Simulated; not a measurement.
# Na5ReO6, PBE: a self-consistent calculation at fixed positions

Program: an electronic-structure code (development build), plane waves with its own PAW datasets. The cell matches entry 1535235 of the Crystallography Open Database, at 1.030 times its volume per atom.

## Input

Lengths are in Å, energies in eV and positions fractional. Keys for the starting density, mixing and convergence are left out.

```yaml
crystal:
  lattice:
    - [2.872393, 4.409518, 0.0]
    - [2.872393, -4.409518, 0.0]
    - [2.030608, 0.0, -5.287149]
  atoms:
    - { symbol: Na, position: [0.6667, 0.3333, 0.0] }
    - { symbol: Na, position: [0.3333, 0.6667, 0.0] }
    - { symbol: Na, position: [0.8263, 0.1737, 0.5] }
    - { symbol: Na, position: [0.1737, 0.8263, 0.5] }
    - { symbol: Na, position: [0.5, 0.5, 0.5] }
    - { symbol: Re, position: [0.0, 0.0, 0.0] }
    - { symbol: O, position: [0.6552, 0.9306, 0.2129] }
    - { symbol: O, position: [0.0694, 0.3448, 0.7871] }
    - { symbol: O, position: [0.3448, 0.0694, 0.7871] }
    - { symbol: O, position: [0.9306, 0.6552, 0.2129] }
    - { symbol: O, position: [0.7974, 0.7974, 0.7994] }
    - { symbol: O, position: [0.2026, 0.2026, 0.2006] }
kpoints:
  mp_grid: { grid: [4, 4, 4], shift: [0.5, 0.5, 0.0] }
magnetization:
  spin_polarized: false
scf:
  occupations: { method: fermi_dirac }
  lower_state_search: "off"
hamiltonian:
  pseudopotentials: { kind: paw }
  xc: pbe
basis:
  ecutwfc: 420
```

## Result

- Free energy: -21709.4662 eV per cell, -1809.1222 eV per atom (its zero depends on the PAW datasets)
- Energy extrapolated to zero smearing: -21709.4662 eV per cell
- Valence electrons: 96
- k-points at the start of the run: 22
- Spin: not polarised

Electrons near each atom are the smooth valence density's integral over a sphere (radii in Å: Na 1.40, Re 1.40, O 0.95). The spheres may overlap, only waves up to 11 Å⁻¹ are summed, and the values aren't ionic charges.

| Atom | Electrons |
|---|---|
| Na 1 | 8.74 |
| Na 2 | 8.74 |
| Na 3 | 8.52 |
| Na 4 | 8.52 |
| Na 5 | 8.58 |
| Re 6 | 15.51 |
| O 7 | 5.82 |
| O 8 | 5.82 |
| O 9 | 5.82 |
| O 10 | 5.82 |
| O 11 | 5.77 |
| O 12 | 5.77 |

Long-wave Fourier components of the smooth valence density, as its integral over the cell times exp(-iG·r), in electrons:

| h k l | d, Å | Re | Im |
|---|---|---|---|
| 0 0 1 | 5.287 | 12.5 | 0.00 |
| 0 1 0 | 4.582 | 9.67 | 0.00 |
| 1 0 0 | 4.582 | 9.67 | 0.00 |
| 1 -1 0 | 4.410 | 9.33 | 0.00 |
| 0 1 1 | 4.148 | 8.33 | 0.00 |
| 1 0 1 | 4.148 | 8.33 | 0.00 |
| 1 -1 1 | 3.386 | 5.09 | 0.00 |
| 1 -1 -1 | 3.386 | 5.09 | 0.00 |
| 0 1 -1 | 3.033 | 0.48 | 0.00 |
| 1 0 -1 | 3.033 | 0.48 | 0.00 |
| 1 1 1 | 2.837 | -0.72 | 0.00 |
| 1 1 0 | 2.681 | 17.3 | 0.00 |
| 0 1 2 | 2.671 | -4.49 | 0.00 |
| 1 0 2 | 2.671 | -4.49 | 0.00 |

This state isn't known to be the ground state.
